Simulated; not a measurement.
# Si2Ba2, a composed functional: a self-consistent calculation at fixed positions

Program: an electronic-structure code (development build), plane waves with its own PAW datasets. The cell is a known structure type with other elements put in, at an estimated volume. It was generated, and needn't be a real material.

## Input

Lengths are in Å, energies in eV and positions fractional. Keys for the starting density, mixing and convergence are left out.

```yaml
crystal:
  lattice:
    - [4.613084, 0.0, 0.0]
    - [2.306542, -5.692403, 0.0]
    - [0.0, 0.0, -4.155625]
  atoms:
    - { symbol: Si, position: [0.413, 0.174, 0.75] }
    - { symbol: Si, position: [0.587, 0.826, 0.25] }
    - { symbol: Ba, position: [0.142, 0.716, 0.75] }
    - { symbol: Ba, position: [0.858, 0.284, 0.25] }
kpoints:
  mp_grid: { grid: [4, 3, 4], shift: [0.5, 0.0, 0.0] }
magnetization:
  spin_polarized: false
scf:
  occupations: { method: fermi_dirac }
  lower_state_search: "off"
hamiltonian:
  pseudopotentials: { kind: paw }
  xc:
    exchange: { pbe: { weight: 1.0, kappa: 0.978, mu: 0.1712 } }
    correlation: lyp
basis:
  ecutwfc: 420
```

## Result

- Free energy: -13055.3705 eV per cell, -3263.8426 eV per atom (its zero depends on the PAW datasets)
- Energy extrapolated to zero smearing: -13055.3396 eV per cell
- Valence electrons: 28
- k-points at the start of the run: 18
- Spin: not polarised

Electrons near each atom are the smooth valence density's integral over a sphere (radii in Å: Si 1.40, Ba 1.40). The spheres may overlap, only waves up to 11 Å⁻¹ are summed, and the values aren't ionic charges.

| Atom | Electrons |
|---|---|
| Si 1 | 3.21 |
| Si 2 | 3.21 |
| Ba 3 | 7.50 |
| Ba 4 | 7.50 |

Long-wave Fourier components of the smooth valence density, as its integral over the cell times exp(-iG·r), in electrons:

| h k l | d, Å | Re | Im |
|---|---|---|---|
| 0 1 0 | 5.692 | -0.24 | 0.00 |
| 1 0 0 | 4.275 | 3.31 | 0.00 |
| 1 1 0 | 4.275 | 3.31 | 0.00 |
| 0 1 1 | 3.356 | -5.27 | 0.00 |
| 0 1 -1 | 3.356 | 5.27 | 0.00 |
| 1 0 1 | 2.980 | 6.49 | 0.00 |
| 1 0 -1 | 2.980 | -6.49 | 0.00 |
| 1 1 1 | 2.980 | -6.49 | 0.00 |
| 1 1 -1 | 2.980 | 6.49 | 0.00 |
| 1 2 0 | 2.931 | -5.72 | 0.00 |
| 1 -1 0 | 2.931 | -5.73 | 0.00 |
| 0 2 0 | 2.846 | -7.00 | 0.00 |
| 1 2 1 | 2.395 | -2.46 | 0.00 |
| 1 2 -1 | 2.395 | 2.46 | 0.00 |

This state isn't known to be the ground state.
